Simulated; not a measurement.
# Si4Tm2, PBE: a self-consistent calculation at fixed positions

Program: an electronic-structure code (development build), plane waves with its own PAW datasets. The cell matches entry 1541214 of the Crystallography Open Database, at 1.034 times its volume per atom.

## Input

Lengths are in Å, energies in eV and positions fractional. Keys for the starting density, mixing and convergence are left out.

```yaml
crystal:
  lattice:
    - [1.90113436, 3.29286583, 0.0]
    - [-1.90113436, 3.29286583, 4.11575364]
    - [3.80226871, 0.0, 4.11575364]
  atoms:
    - { symbol: Si, position: [0.25, 0.4167, 0.0833] }
    - { symbol: Si, position: [0.75, 0.9167, 0.5833] }
    - { symbol: Si, position: [0.24995, 0.08335, 0.41665] }
    - { symbol: Si, position: [0.74995, 0.58335, 0.91665] }
    - { symbol: Tm, position: [0.0, 0.0, 0.0] }
    - { symbol: Tm, position: [0.5, 0.5, 0.5] }
kpoints:
  mp_grid: { grid: [5, 4, 4], shift: [0.0, 0.5, 0.5] }
magnetization:
  spin_polarized: true
scf:
  occupations: { method: methfessel_paxton, width: 0.0353 }
hamiltonian:
  pseudopotentials: { kind: paw }
  xc: pbe
basis:
  ecutwfc: 420
```

## Result

- Free energy: -28368.6979 eV per cell, -4728.1163 eV per atom (its zero depends on the PAW datasets)
- Energy extrapolated to zero smearing: -28368.6982 eV per cell
- Valence electrons: 62
- k-points at the start of the run: 40 (the crystal's symmetry wasn't imposed)
- Spin: collinear
- Total spin moment of the cell: about 0.0 μB

Electrons near each atom are the smooth valence density's integral over a sphere (radii in Å: Si 1.40, Tm 1.40). The spheres may overlap, only waves up to 11 Å⁻¹ are summed, and the values aren't ionic charges. The spin moments are the program's own, from other spheres that don't overlap.

| Atom | Electrons | Spin moment, μB |
|---|---|---|
| Si 1 | 3.99 | 0.00 |
| Si 2 | 3.99 | 0.00 |
| Si 3 | 3.99 | 0.00 |
| Si 4 | 3.99 | 0.00 |
| Tm 5 | 21.00 | -1.25 |
| Tm 6 | 21.00 | 1.25 |

Long-wave Fourier components of the smooth valence density, as its integral over the cell times exp(-iG·r), in electrons:

| h k l | d, Å | Re | Im |
|---|---|---|---|
| 0 1 1 | 4.116 | 28.5 | 0.00 |
| 1 1 0 | 3.293 | 30.3 | 0.00 |
| 1 0 1 | 3.293 | 30.3 | 0.00 |
| 0 1 -1 | 3.293 | 30.3 | 0.00 |
| 1 2 1 | 2.571 | 29.8 | 0.00 |
| 1 0 -1 | 2.571 | 29.8 | 0.00 |
| 1 -1 0 | 2.571 | 29.8 | 0.00 |
| 0 2 0 | 2.571 | 29.8 | 0.00 |
| 1 1 2 | 2.571 | 29.8 | 0.00 |
| 0 0 2 | 2.571 | 29.8 | 0.00 |
| 0 2 2 | 2.058 | 24.1 | 0.00 |
| 2 1 1 | 1.901 | 21.7 | 0.00 |
| 1 2 -1 | 1.901 | 21.7 | 0.00 |
| 1 -1 2 | 1.901 | 21.7 | 0.00 |

This state isn't known to be the ground state. An open f shell has many self-consistent states, and a run often ends in a higher one.
